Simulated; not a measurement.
# Mn2F2, LDA: a self-consistent calculation at fixed positions

Program: an electronic-structure code (development build), plane waves with its own PAW datasets. The cell is a known structure type with other elements put in, at an estimated volume. It was generated, and needn't be a real material.

## Input

Lengths are in Å, energies in eV and positions fractional. Keys for the starting density, mixing and convergence are left out.

```yaml
crystal:
  lattice:
    - [1.461966, 2.532199, 0.0]
    - [-1.461966, 2.532199, 0.0]
    - [0.0, 0.0, 5.719138]
  atoms:
    - { symbol: Mn, position: [0.0, 0.0, 0.0], spin: 2.63, spin_axis: [-0.5793, -0.63558, -0.51034] }
    - { symbol: Mn, position: [0.0, 0.0, 0.5], spin: 2.63, spin_axis: [-0.27983, -0.8654, 0.41567] }
    - { symbol: F, position: [0.3333, 0.3334, 0.25] }
    - { symbol: F, position: [0.6666, 0.6667, 0.75] }
kpoints:
  mp_grid: { grid: [7, 7, 3], shift: [0.0, 0.0, 0.0] }
magnetization:
  noncollinear: true
  spin_orbit: false
scf:
  occupations: { method: fermi_dirac }
hamiltonian:
  pseudopotentials: { kind: paw }
  xc: lda
basis:
  ecutwfc: 420
```

## Result

The moments were held by a constraint that the input above leaves out: spin_locking {"lock_directions": true}.

- Free energy: -9266.5845 eV per cell, -2316.6461 eV per atom (its zero depends on the PAW datasets)
- Energy extrapolated to zero smearing: -9266.5504 eV per cell
- Valence electrons: 44
- k-points at the start of the run: 32
- Spin: spinor wavefunctions
- Total spin moment of the cell: about (-3.6, -6.3, -0.4) μB

Electrons near each atom are the smooth valence density's integral over a sphere (radii in Å: Mn 1.40, F 0.96). The spheres may overlap, only waves up to 11 Å⁻¹ are summed, and the values aren't ionic charges. The spin moments are the program's own, under a smooth weight round each atom that overlaps its neighbours', so an atom can show some of a neighbour's spin and they needn't add up to the total.

| Atom | Electrons | Spin moment (x, y, z), μB |
|---|---|---|
| Mn 1 | 14.37 | -2.11, -2.32, -1.85 |
| Mn 2 | 14.37 | -1.02, -3.16, 1.51 |
| F 3 | 6.72 | -0.25, -0.44, -0.03 |
| F 4 | 6.72 | -0.25, -0.44, -0.03 |

Long-wave Fourier components of the smooth valence density, as its integral over the cell times exp(-iG·r), in electrons:

| h k l | d, Å | Re | Im |
|---|---|---|---|
| 0 0 2 | 2.860 | 9.91 | 0.00 |
| 0 1 0 | 2.532 | 13.8 | 0.00 |
| 1 0 0 | 2.532 | 13.8 | 0.00 |
| 1 1 0 | 2.532 | 13.8 | 0.00 |
| 0 1 1 | 2.315 | -7.84 | 0.00 |
| 0 1 -1 | 2.315 | 7.84 | 0.00 |
| 1 0 1 | 2.315 | -7.84 | 0.00 |
| 1 0 -1 | 2.315 | 7.84 | 0.00 |
| 1 1 1 | 2.315 | 7.84 | 0.00 |
| 1 1 -1 | 2.315 | -7.84 | 0.00 |
| 0 1 2 | 1.896 | 18.2 | 0.00 |
| 0 1 -2 | 1.896 | 18.2 | 0.00 |
| 1 0 2 | 1.896 | 18.2 | 0.00 |
| 1 0 -2 | 1.896 | 18.2 | 0.00 |
